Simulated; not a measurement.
# P2Rh6, r2SCAN: a self-consistent calculation at fixed positions

Program: an electronic-structure code (development build), plane waves with its own PAW datasets. The cell is a known structure type with other elements put in, at an estimated volume. It was generated, and needn't be a real material.

## Input

Lengths are in Å, energies in eV and positions fractional. Keys for the starting density, mixing and convergence are left out.

```yaml
crystal:
  lattice:
    - [5.451113, 0.0, 0.0]
    - [-2.725557, 4.720806, 0.0]
    - [0.0, 0.0, 4.348495]
  atoms:
    - { symbol: P, position: [0.3333, 0.6667, 0.25] }
    - { symbol: P, position: [0.6666, 0.3333, 0.75] }
    - { symbol: Rh, position: [0.833, 0.666, 0.25] }
    - { symbol: Rh, position: [0.167, 0.833, 0.75] }
    - { symbol: Rh, position: [0.334, 0.167, 0.25] }
    - { symbol: Rh, position: [0.167, 0.334, 0.75] }
    - { symbol: Rh, position: [0.833, 0.167, 0.25] }
    - { symbol: Rh, position: [0.666, 0.833, 0.75] }
kpoints:
  mp_grid: { grid: [4, 4, 4], shift: [0.0, 0.0, 0.0] }
magnetization:
  spin_polarized: false
scf:
  occupations: { method: fermi_dirac }
  lower_state_search: "off"
hamiltonian:
  pseudopotentials: { kind: paw }
  xc: r2scan
basis:
  ecutwfc: 500
```

## Result

- Free energy: -40010.6304 eV per cell, -5001.3288 eV per atom (its zero depends on the PAW datasets)
- Energy extrapolated to zero smearing: -40010.5095 eV per cell
- Valence electrons: 112
- k-points at the start of the run: 21
- Spin: not polarised

Electrons near each atom are the smooth valence density's integral over a sphere (radii in Å: P 1.39, Rh 1.40). The spheres may overlap, only waves up to 11 Å⁻¹ are summed, and the values aren't ionic charges.

| Atom | Electrons |
|---|---|
| P 1 | 4.56 |
| P 2 | 4.56 |
| Rh 3 | 16.38 |
| Rh 4 | 16.38 |
| Rh 5 | 16.38 |
| Rh 6 | 16.38 |
| Rh 7 | 16.38 |
| Rh 8 | 16.38 |

Long-wave Fourier components of the smooth valence density, as the integral over the cell of the density times exp(-iG·r), in electrons:

| h k l | d, Å | Re | Im |
|---|---|---|---|
| 0 1 0 | 4.721 | 10.6 | 0.00 |
| 1 0 0 | 4.721 | 10.5 | 0.00 |
| 1 -1 0 | 4.721 | 10.5 | 0.00 |
| 0 1 1 | 3.198 | -16.3 | 0.00 |
| 0 1 -1 | 3.198 | 16.3 | 0.00 |
| 1 -1 1 | 3.198 | -16.3 | 0.00 |
| 1 -1 -1 | 3.198 | 16.3 | 0.00 |
| 1 0 1 | 3.198 | 16.3 | 0.00 |
| 1 0 -1 | 3.198 | -16.3 | 0.00 |
| 1 -2 0 | 2.726 | -17.0 | 0.00 |
| 1 1 0 | 2.726 | -17.0 | 0.00 |
| 2 -1 0 | 2.726 | -17.0 | 0.00 |
| 0 2 0 | 2.360 | -25.9 | 0.00 |
| 2 0 0 | 2.360 | -25.9 | 0.00 |

This state isn't known to be the ground state.
